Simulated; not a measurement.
# Ag2Ga2Cl8, r2SCAN: a self-consistent calculation at fixed positions

Program: an electronic-structure code (development build), plane waves with its own PAW datasets. The cell is a known structure type with other elements put in, at an estimated volume. It was generated, and needn't be a real material.

## Input

Lengths are in Å, energies in eV and positions fractional. Keys for the starting density, mixing and convergence are left out.

```yaml
crystal:
  lattice:
    - [5.449441, 0.0, 0.0]
    - [0.0, 5.449441, 0.0]
    - [0.0, 0.0, 10.271459]
  atoms:
    - { symbol: Ag, position: [0.0, 0.0, 0.5] }
    - { symbol: Ag, position: [0.0, 0.0, 0.0] }
    - { symbol: Ga, position: [0.0, 0.5, 0.25] }
    - { symbol: Ga, position: [0.5, 0.0, 0.75] }
    - { symbol: Cl, position: [0.2329, 0.26724, 0.37595] }
    - { symbol: Cl, position: [0.26724, 0.7671, 0.62405] }
    - { symbol: Cl, position: [0.7671, 0.73276, 0.37595] }
    - { symbol: Cl, position: [0.73276, 0.2329, 0.62405] }
    - { symbol: Cl, position: [0.2329, 0.73276, 0.12405] }
    - { symbol: Cl, position: [0.26724, 0.2329, 0.87595] }
    - { symbol: Cl, position: [0.7671, 0.26724, 0.12405] }
    - { symbol: Cl, position: [0.73276, 0.7671, 0.87595] }
kpoints:
  mp_grid: { grid: [4, 4, 2], shift: [0.0, 0.0, 0.5] }
magnetization:
  spin_polarized: false
scf:
  occupations: { method: methfessel_paxton, width: 0.0766 }
  lower_state_search: "off"
hamiltonian:
  pseudopotentials: { kind: paw }
  xc: r2scan
basis:
  ecutwfc: 500
```

## Result

- Free energy: -31468.2366 eV per cell, -2622.3531 eV per atom (its zero depends on the PAW datasets)
- Energy extrapolated to zero smearing: -31468.2366 eV per cell
- Valence electrons: 120
- k-points at the start of the run: 6
- Spin: not polarised

Electrons near each atom are the smooth valence density's integral over a sphere (radii in Å: Ag 1.40, Ga 1.40, Cl 1.28). The spheres may overlap, only waves up to 11 Å⁻¹ are summed, and the values aren't ionic charges.

| Atom | Electrons |
|---|---|
| Ag 1 | 18.42 |
| Ag 2 | 18.42 |
| Ga 3 | 12.34 |
| Ga 4 | 12.34 |
| Cl 5 | 6.33 |
| Cl 6 | 6.33 |
| Cl 7 | 6.33 |
| Cl 8 | 6.33 |
| Cl 9 | 6.33 |
| Cl 10 | 6.33 |
| Cl 11 | 6.33 |
| Cl 12 | 6.33 |

Long-wave Fourier components of the smooth valence density, as its integral over the cell times exp(-iG·r), in electrons:

| h k l | d, Å | Re | Im |
|---|---|---|---|
| 0 1 0 | 5.449 | 33.0 | 0.00 |
| 1 0 0 | 5.449 | 33.0 | 0.00 |
| 0 0 2 | 5.136 | 10.9 | 0.00 |
| 0 1 1 | 4.814 | 0.00 | 24.8 |
| 0 1 -1 | 4.814 | 0.00 | -24.8 |
| 1 0 1 | 4.814 | 0.00 | -24.8 |
| 1 0 -1 | 4.814 | 0.00 | 24.8 |
| 1 1 0 | 3.853 | 8.91 | 0.00 |
| 1 -1 0 | 3.853 | 8.91 | 0.00 |
| 0 1 2 | 3.737 | 28.7 | 0.00 |
| 0 1 -2 | 3.737 | 28.7 | 0.00 |
| 1 0 2 | 3.737 | 28.7 | 0.00 |
| 1 0 -2 | 3.737 | 28.7 | 0.00 |
| 1 1 2 | 3.082 | 44.0 | -28.7 |

This state isn't known to be the ground state.
